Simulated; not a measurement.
# H6Cs2Be2, revPBE: a self-consistent calculation at fixed positions

Program: an electronic-structure code (development build), plane waves with its own PAW datasets. The cell is strained, with displaced atoms. It was generated, and needn't be a real material.

## Input

Lengths are in Å, energies in eV and positions fractional. Keys for the starting density, mixing and convergence are left out.

```yaml
crystal:
  lattice:
    - [4.970993, 0.036468, 0.005767]
    - [0.042471, 5.747445, 0.044061]
    - [-2.352127, 0.038075, 7.482437]
  atoms:
    - { symbol: H, position: [0.908437, 0.255921, 0.642724] }
    - { symbol: H, position: [0.087714, 0.747734, 0.359371] }
    - { symbol: Cs, position: [0.175223, 0.759592, 0.768163] }
    - { symbol: Cs, position: [0.815343, 0.254865, 0.225556] }
    - { symbol: H, position: [0.692706, 0.455423, 0.818799] }
    - { symbol: H, position: [0.310415, 0.949912, 0.177486] }
    - { symbol: H, position: [0.297623, 0.546726, 0.172738] }
    - { symbol: H, position: [0.697621, 0.05095, 0.828912] }
    - { symbol: Be, position: [0.765017, 0.246037, 0.764807] }
    - { symbol: Be, position: [0.239233, 0.758967, 0.241833] }
kpoints:
  mp_grid: { grid: [4, 3, 3], shift: [0.0, 0.0, 0.0] }
magnetization:
  spin_polarized: false
scf:
  occupations: { method: cold, width: 0.034 }
  lower_state_search: "off"
hamiltonian:
  pseudopotentials: { kind: paw }
  xc: revpbe
basis:
  ecutwfc: 420
```

## Result

- Free energy: -11638.9368 eV per cell, -1163.8937 eV per atom (its zero depends on the PAW datasets)
- Energy extrapolated to zero smearing: -11638.9368 eV per cell
- Valence electrons: 28
- k-points at the start of the run: 19
- Spin: not polarised

Electrons near each atom are the smooth valence density's integral over a sphere (radii in Å: H 0.66, Cs 1.40, Be 1.31). The spheres may overlap, only waves up to 11 Å⁻¹ are summed, and the values aren't ionic charges.

| Atom | Electrons |
|---|---|
| H 1 | 0.73 |
| H 2 | 0.73 |
| Cs 3 | 6.70 |
| Cs 4 | 6.70 |
| H 5 | 0.73 |
| H 6 | 0.75 |
| H 7 | 0.71 |
| H 8 | 0.75 |
| Be 9 | 2.48 |
| Be 10 | 2.44 |

Long-wave Fourier components of the smooth valence density, as its integral over the cell times exp(-iG·r), in electrons:

| h k l | d, Å | Re | Im |
|---|---|---|---|
| 0 0 1 | 7.484 | 2.76 | 0.05 |
| 0 1 0 | 5.747 | 0.21 | -0.01 |
| 1 0 0 | 4.743 | 5.33 | 0.16 |
| 1 0 -1 | 4.690 | -4.46 | -0.07 |
| 0 1 1 | 4.591 | -5.83 | 0.13 |
| 0 1 -1 | 4.525 | 5.85 | -0.63 |
| 0 0 2 | 3.742 | -12.8 | -0.28 |
| 1 1 0 | 3.692 | 11.5 | -0.14 |
| 1 1 -1 | 3.650 | 3.40 | -0.20 |
| 1 -1 0 | 3.625 | -11.2 | -0.57 |
| 1 -1 -1 | 3.618 | -3.56 | -0.22 |
| 1 0 1 | 3.555 | 0.50 | 0.41 |
| 1 0 -2 | 3.489 | -2.83 | 0.01 |
| 0 1 2 | 3.158 | -2.49 | 0.14 |

This state isn't known to be the ground state.
